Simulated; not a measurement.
# Te2Zr2, PBE: a self-consistent calculation at fixed positions

Program: an electronic-structure code (development build), plane waves with its own PAW datasets. The cell matches entry 1541223 of the Crystallography Open Database, at 0.980 times its volume per atom.

## Input

Lengths are in Å, energies in eV and positions fractional. Keys for the starting density, mixing and convergence are left out.

```yaml
crystal:
  lattice:
    - [1.961486, 3.397392, 0.0]
    - [-1.961486, 3.397392, 0.0]
    - [0.0, 0.0, 6.594564]
  atoms:
    - { symbol: Te, position: [0.0, 0.0, 0.0] }
    - { symbol: Te, position: [0.0, 0.0, 0.5] }
    - { symbol: Zr, position: [0.3333, 0.3334, 0.25] }
    - { symbol: Zr, position: [0.6666, 0.6667, 0.75] }
kpoints:
  mp_grid: { grid: [5, 5, 3], shift: [0.0, 0.0, 0.5] }
magnetization:
  spin_polarized: false
scf:
  occupations: { method: fermi_dirac }
  lower_state_search: "off"
hamiltonian:
  pseudopotentials: { kind: paw }
  xc: pbe
basis:
  ecutwfc: 420
```

## Result

- Free energy: -22328.8673 eV per cell, -5582.2168 eV per atom (its zero depends on the PAW datasets)
- Energy extrapolated to zero smearing: -22328.8197 eV per cell
- Valence electrons: 56
- k-points at the start of the run: 18
- Spin: not polarised

Electrons near each atom are the smooth valence density's integral over a sphere (radii in Å: Te 1.40, Zr 1.40). The spheres may overlap, only waves up to 11 Å⁻¹ are summed, and the values aren't ionic charges.

| Atom | Electrons |
|---|---|
| Te 1 | 14.52 |
| Te 2 | 14.52 |
| Zr 3 | 10.27 |
| Zr 4 | 10.27 |

Long-wave Fourier components of the smooth valence density, as the integral over the cell of the density times exp(-iG·r), in electrons:

| h k l | d, Å | Re | Im |
|---|---|---|---|
| 0 1 0 | 3.397 | 14.0 | 0.00 |
| 1 0 0 | 3.397 | 14.0 | 0.00 |
| 1 1 0 | 3.397 | 14.0 | 0.00 |
| 0 0 2 | 3.297 | 7.05 | 0.00 |
| 0 1 1 | 3.020 | -10.3 | 0.00 |
| 0 1 -1 | 3.020 | 10.3 | 0.00 |
| 1 0 1 | 3.020 | -10.3 | 0.00 |
| 1 0 -1 | 3.020 | 10.3 | 0.00 |
| 1 1 1 | 3.020 | 10.3 | 0.00 |
| 1 1 -1 | 3.020 | -10.3 | 0.00 |
| 0 1 2 | 2.366 | 19.0 | 0.00 |
| 0 1 -2 | 2.366 | 19.0 | 0.00 |
| 1 0 2 | 2.366 | 19.0 | 0.00 |
| 1 0 -2 | 2.366 | 19.0 | 0.00 |

This state isn't known to be the ground state.
